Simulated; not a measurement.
# F6KVRb2, PBE: a self-consistent calculation at fixed positions

Program: an electronic-structure code (development build), plane waves with its own PAW datasets. The cell is a known structure type with other elements put in, at an estimated volume. It was generated, and needn't be a real material.

## Input

Lengths are in Å, energies in eV and positions fractional. Keys for the starting density, mixing and convergence are left out.

```yaml
crystal:
  lattice:
    - [0.0, 4.332138, 4.332138]
    - [4.332138, 0.0, 4.332138]
    - [4.332138, 4.332138, 0.0]
  atoms:
    - { symbol: F, position: [0.77, 0.23, 0.23] }
    - { symbol: F, position: [0.23, 0.77, 0.23] }
    - { symbol: F, position: [0.23, 0.77, 0.77] }
    - { symbol: F, position: [0.77, 0.23, 0.77] }
    - { symbol: F, position: [0.23, 0.23, 0.77] }
    - { symbol: F, position: [0.77, 0.77, 0.23] }
    - { symbol: K, position: [0.5, 0.5, 0.5] }
    - { symbol: V, position: [0.0, 0.0, 0.0] }
    - { symbol: Rb, position: [0.25, 0.25, 0.25] }
    - { symbol: Rb, position: [0.75, 0.75, 0.75] }
kpoints:
  mp_grid: { grid: [4, 4, 4], shift: [0.0, 0.0, 0.0] }
magnetization:
  spin_polarized: false
scf:
  occupations: { method: fermi_dirac }
  lower_state_search: "off"
hamiltonian:
  pseudopotentials: { kind: paw }
  xc: pbe
basis:
  ecutwfc: 420
```

## Result

- Free energy: -15845.8345 eV per cell, -1584.5835 eV per atom (its zero depends on the PAW datasets)
- Energy extrapolated to zero smearing: -15845.6462 eV per cell
- Valence electrons: 82
- k-points at the start of the run: 8
- Spin: not polarised

Electrons near each atom are the smooth valence density's integral over a sphere (radii in Å: F 0.96, K 1.40, V 1.40, Rb 1.40). The spheres may overlap, only waves up to 11 Å⁻¹ are summed, and the values aren't ionic charges.

| Atom | Electrons |
|---|---|
| F 1 | 6.71 |
| F 2 | 6.71 |
| F 3 | 6.71 |
| F 4 | 6.71 |
| F 5 | 6.71 |
| F 6 | 6.71 |
| K 7 | 8.10 |
| V 8 | 12.61 |
| Rb 9 | 7.45 |
| Rb 10 | 7.45 |

Long-wave Fourier components of the smooth valence density, as its integral over the cell times exp(-iG·r), in electrons:

| h k l | d, Å | Re | Im |
|---|---|---|---|
| 0 0 1 | 5.002 | 8.42 | 0.00 |
| 0 1 0 | 5.002 | 8.42 | 0.00 |
| 1 0 0 | 5.002 | 8.42 | 0.00 |
| 1 1 1 | 5.002 | 8.42 | 0.00 |
| 0 1 1 | 4.332 | 17.8 | 0.00 |
| 1 0 1 | 4.332 | 17.8 | 0.00 |
| 1 1 0 | 4.332 | 17.8 | 0.00 |
| 0 1 -1 | 3.063 | 11.6 | 0.00 |
| 1 0 -1 | 3.063 | 11.6 | 0.00 |
| 1 1 2 | 3.063 | 11.6 | 0.00 |
| 1 2 1 | 3.063 | 11.6 | 0.00 |
| 1 -1 0 | 3.063 | 11.6 | 0.00 |
| 2 1 1 | 3.063 | 11.6 | 0.00 |
| 0 1 2 | 2.612 | 1.80 | 0.00 |

This state isn't known to be the ground state.
